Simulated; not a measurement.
# Fe2Sc2F4, LDA with spin-orbit coupling: a self-consistent calculation at fixed positions

Program: an electronic-structure code (development build), plane waves with its own PAW datasets. The cell is a known structure type with other elements put in, at an estimated volume. It was generated, and needn't be a real material.

## Input

Lengths are in Å, energies in eV and positions fractional. Keys for the starting density, mixing and convergence are left out.

```yaml
crystal:
  lattice:
    - [3.31969287, 0.0, 0.0]
    - [-1.65984694, 2.87494395, 0.0]
    - [0.0, 0.0, 11.75792723]
  atoms:
    - { symbol: Fe, position: [0.3333, 0.6667, 0.25], spin: 4, spin_axis: [0.0, 0.0, 1.0] }
    - { symbol: Fe, position: [0.6666, 0.3333, 0.75], spin: 4, spin_axis: [0.0, 0.0, 1.0] }
    - { symbol: Sc, position: [0.0, 0.0, 0.5] }
    - { symbol: Sc, position: [0.0, 0.0, 0.0] }
    - { symbol: F, position: [0.3333, 0.6667, 0.08928] }
    - { symbol: F, position: [0.6666, 0.3333, 0.58928] }
    - { symbol: F, position: [0.3333, 0.6667, 0.41072] }
    - { symbol: F, position: [0.6667, 0.3334, 0.91072] }
kpoints:
  mp_grid: { grid: [6, 6, 2], shift: [0.0, 0.0, 0.5] }
magnetization:
  noncollinear: true
  spin_orbit: true
scf:
  occupations: { method: fermi_dirac, width: 0.0289 }
hamiltonian:
  pseudopotentials: { kind: paw_fr }
  xc: lda
basis:
  ecutwfc: 420
```

## Result

- Free energy: -16193.7716 eV per cell, -2024.2215 eV per atom (its zero depends on the PAW datasets)
- Energy extrapolated to zero smearing: -16193.7572 eV per cell
- Valence electrons: 82
- k-points at the start of the run: 72
- Spin: spinor wavefunctions
- Total spin moment of the cell: about (0.0, 0.0, 3.0) μB

Electrons near each atom are the smooth valence density's integral over a sphere (radii in Å: Fe 1.40, Sc 1.40, F 0.96). The spheres may overlap, only waves up to 11 Å⁻¹ are summed, and the values aren't ionic charges. The spin moments are the program's own, under a smooth weight round each atom that overlaps its neighbours', so an atom can show some of a neighbour's spin and they needn't add up to the total.

| Atom | Electrons | Spin moment (x, y, z), μB |
|---|---|---|
| Fe 1 | 15.60 | 0.00, 0.00, 2.44 |
| Fe 2 | 15.60 | 0.00, 0.00, 2.44 |
| Sc 3 | 9.84 | 0.00, 0.00, -0.58 |
| Sc 4 | 9.84 | 0.00, 0.00, -0.58 |
| F 5 | 6.77 | 0.00, 0.00, 0.03 |
| F 6 | 6.77 | 0.00, 0.00, 0.03 |
| F 7 | 6.77 | 0.00, 0.00, 0.03 |
| F 8 | 6.77 | 0.00, 0.00, 0.03 |

Long-wave Fourier components of the smooth valence density, as its integral over the cell times exp(-iG·r), in electrons:

| h k l | d, Å | Re | Im |
|---|---|---|---|
| 0 0 2 | 5.879 | 0.51 | 0.00 |
| 0 0 4 | 2.939 | 22.2 | 0.00 |
| 0 1 0 | 2.875 | -9.26 | 0.00 |
| 1 -1 0 | 2.875 | -9.27 | -0.01 |
| 1 0 0 | 2.875 | -9.26 | -0.01 |
| 0 1 1 | 2.793 | 28.3 | 0.00 |
| 0 1 -1 | 2.793 | -28.3 | 0.00 |
| 1 -1 1 | 2.793 | 28.3 | 0.01 |
| 1 -1 -1 | 2.793 | -28.3 | -0.01 |
| 1 0 1 | 2.793 | -28.3 | -0.01 |
| 1 0 -1 | 2.793 | 28.3 | 0.01 |
| 0 1 2 | 2.583 | 17.2 | 0.00 |
| 0 1 -2 | 2.583 | 17.2 | 0.00 |
| 1 -1 2 | 2.583 | 17.2 | 0.00 |

This state isn't known to be the ground state.
